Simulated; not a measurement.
# Al11Mo4Re, PBE: a self-consistent calculation at fixed positions

Program: an electronic-structure code (development build), plane waves with its own PAW datasets. The cell is a crystal's, with a point defect. It was generated, and needn't be a real material.

## Input

Lengths are in Å, energies in eV and positions fractional. Keys for the starting density, mixing and convergence are left out.

```yaml
crystal:
  lattice:
    - [0.001923, 3.716149, 0.003182]
    - [8.481255, -1.853687, -0.003476]
    - [1.788098, -0.006341, -8.489413]
  atoms:
    - { symbol: Al, position: [0.004009, 0.99373, 0.853596] }
    - { symbol: Al, position: [0.8971, 0.754243, 0.638171] }
    - { symbol: Al, position: [0.469345, 0.001958, 0.102636] }
    - { symbol: Al, position: [0.755364, 0.503884, 0.960378] }
    - { symbol: Mo, position: [0.989326, 0.008771, 0.337083] }
    - { symbol: Al, position: [0.247021, 0.495433, 0.699278] }
    - { symbol: Al, position: [0.125437, 0.258325, 0.498266] }
    - { symbol: Mo, position: [0.362716, 0.764105, 0.896642] }
    - { symbol: Al, position: [0.259386, 0.495268, 0.209722] }
    - { symbol: Al, position: [0.630116, 0.246737, 0.750017] }
    - { symbol: Al, position: [0.502061, 0.998896, 0.608167] }
    - { symbol: Mo, position: [0.738655, 0.493692, 0.450205] }
    - { symbol: Re, position: [0.61856, 0.247674, 0.271305] }
    - { symbol: Al, position: [0.402533, 0.746694, 0.400999] }
    - { symbol: Mo, position: [0.139123, 0.240216, 0.006491] }
    - { symbol: Al, position: [0.865431, 0.752298, 0.150447] }
kpoints:
  mp_grid: { grid: [5, 2, 2], shift: [0.5, 0.0, 0.5] }
magnetization:
  spin_polarized: false
scf:
  occupations: { method: fermi_dirac }
  lower_state_search: "off"
hamiltonian:
  pseudopotentials: { kind: paw }
  xc: pbe
basis:
  ecutwfc: 420
```

## Result

- Free energy: -36606.1138 eV per cell, -2287.8821 eV per atom (its zero depends on the PAW datasets)
- Energy extrapolated to zero smearing: -36605.9582 eV per cell
- Valence electrons: 104
- k-points at the start of the run: 10
- Spin: not polarised

Electrons near each atom are the smooth valence density's integral over a sphere (radii in Å: Al 1.40, Mo 1.40, Re 1.40). The spheres may overlap, only waves up to 11 Å⁻¹ are summed, and the values aren't ionic charges.

| Atom | Electrons |
|---|---|
| Al 1 | 2.29 |
| Al 2 | 2.14 |
| Al 3 | 2.33 |
| Al 4 | 2.07 |
| Mo 5 | 12.62 |
| Al 6 | 2.11 |
| Al 7 | 2.33 |
| Mo 8 | 12.58 |
| Al 9 | 2.23 |
| Al 10 | 2.16 |
| Al 11 | 2.16 |
| Mo 12 | 12.65 |
| Re 13 | 13.59 |
| Al 14 | 2.17 |
| Mo 15 | 12.55 |
| Al 16 | 2.16 |

Long-wave Fourier components of the smooth valence density, as its integral over the cell times exp(-iG·r), in electrons:

| h k l | d, Å | Re | Im |
|---|---|---|---|
| 0 0 1 | 8.489 | 1.54 | -17.9 |
| 0 1 0 | 8.300 | 2.11 | -12.6 |
| 0 1 1 | 6.661 | -11.8 | -4.41 |
| 0 1 -1 | 5.403 | 23.6 | 5.06 |
| 0 0 2 | 4.245 | 5.04 | 23.6 |
| 0 2 0 | 4.150 | -9.34 | 0.27 |
| 0 1 2 | 4.141 | -16.5 | 6.22 |
| 0 2 1 | 4.075 | -28.9 | -5.82 |
| 1 0 0 | 3.627 | 0.83 | 1.95 |
| 1 -1 0 | 3.625 | 2.40 | -4.21 |
| 0 1 -2 | 3.498 | -4.59 | -0.51 |
| 0 2 -1 | 3.457 | -22.5 | 5.11 |
| 1 -1 -1 | 3.392 | 7.92 | 21.4 |
| 1 0 1 | 3.389 | 10.6 | -23.3 |

This state isn't known to be the ground state.
